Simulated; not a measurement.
# N2ZnSe4, PBE: a self-consistent calculation at fixed positions

Program: an electronic-structure code (development build), plane waves with its own PAW datasets. The cell is a known structure type with other elements put in, at an estimated volume. It was generated, and needn't be a real material.

## Input

Lengths are in Å, energies in eV and positions fractional. Keys for the starting density, mixing and convergence are left out.

```yaml
crystal:
  lattice:
    - [0.0, 5.459645, 0.0]
    - [5.459645, 0.0, 0.0]
    - [2.729822, 2.729822, -5.560237]
  atoms:
    - { symbol: "N", position: [0.5, 0.5, 0.0] }
    - { symbol: Zn, position: [0.0, 0.0, 0.0] }
    - { symbol: "N", position: [0.75, 0.25, 0.5] }
    - { symbol: Se, position: [0.375, 0.375, 0.75] }
    - { symbol: Se, position: [0.625, 0.125, 0.25] }
    - { symbol: Se, position: [0.875, 0.875, 0.75] }
    - { symbol: Se, position: [0.125, 0.625, 0.25] }
kpoints:
  mp_grid: { grid: [4, 4, 3], shift: [0.5, 0.5, 0.5] }
magnetization:
  spin_polarized: false
scf:
  occupations: { method: fermi_dirac }
  lower_state_search: "off"
hamiltonian:
  pseudopotentials: { kind: paw }
  xc: pbe
basis:
  ecutwfc: 420
```

## Result

- Free energy: -25956.3305 eV per cell, -3708.0472 eV per atom (its zero depends on the PAW datasets)
- Energy extrapolated to zero smearing: -25956.3157 eV per cell
- Valence electrons: 86
- k-points at the start of the run: 24
- Spin: not polarised

Electrons near each atom are the smooth valence density's integral over a sphere (radii in Å: N 1.02, Zn 1.40, Se 1.40). The spheres may overlap, only waves up to 11 Å⁻¹ are summed, and the values aren't ionic charges.

| Atom | Electrons |
|---|---|
| N 1 | 4.28 |
| Zn 2 | 11.57 |
| N 3 | 4.28 |
| Se 4 | 14.74 |
| Se 5 | 14.74 |
| Se 6 | 14.74 |
| Se 7 | 14.74 |

Long-wave Fourier components of the smooth valence density, as its integral over the cell times exp(-iG·r), in electrons:

| h k l | d, Å | Re | Im |
|---|---|---|---|
| 0 0 1 | 5.560 | 10.5 | 0.00 |
| 0 1 1 | 4.901 | 6.01 | 4.17 |
| 1 0 1 | 4.901 | 6.01 | -4.17 |
| 0 1 0 | 4.901 | 6.01 | -4.17 |
| 1 0 0 | 4.901 | 6.01 | 4.17 |
| 1 1 1 | 3.861 | 9.36 | 0.00 |
| 1 -1 0 | 3.861 | 9.36 | 0.00 |
| 1 1 0 | 3.171 | 15.4 | 44.7 |
| 1 -1 1 | 3.171 | 15.4 | 44.7 |
| 1 -1 -1 | 3.171 | 15.4 | -44.7 |
| 1 1 2 | 3.171 | 15.4 | -44.7 |
| 0 1 2 | 3.067 | 5.32 | -3.14 |
| 0 1 -1 | 3.067 | 5.32 | 3.14 |
| 1 0 2 | 3.067 | 5.32 | 3.14 |

This state isn't known to be the ground state.
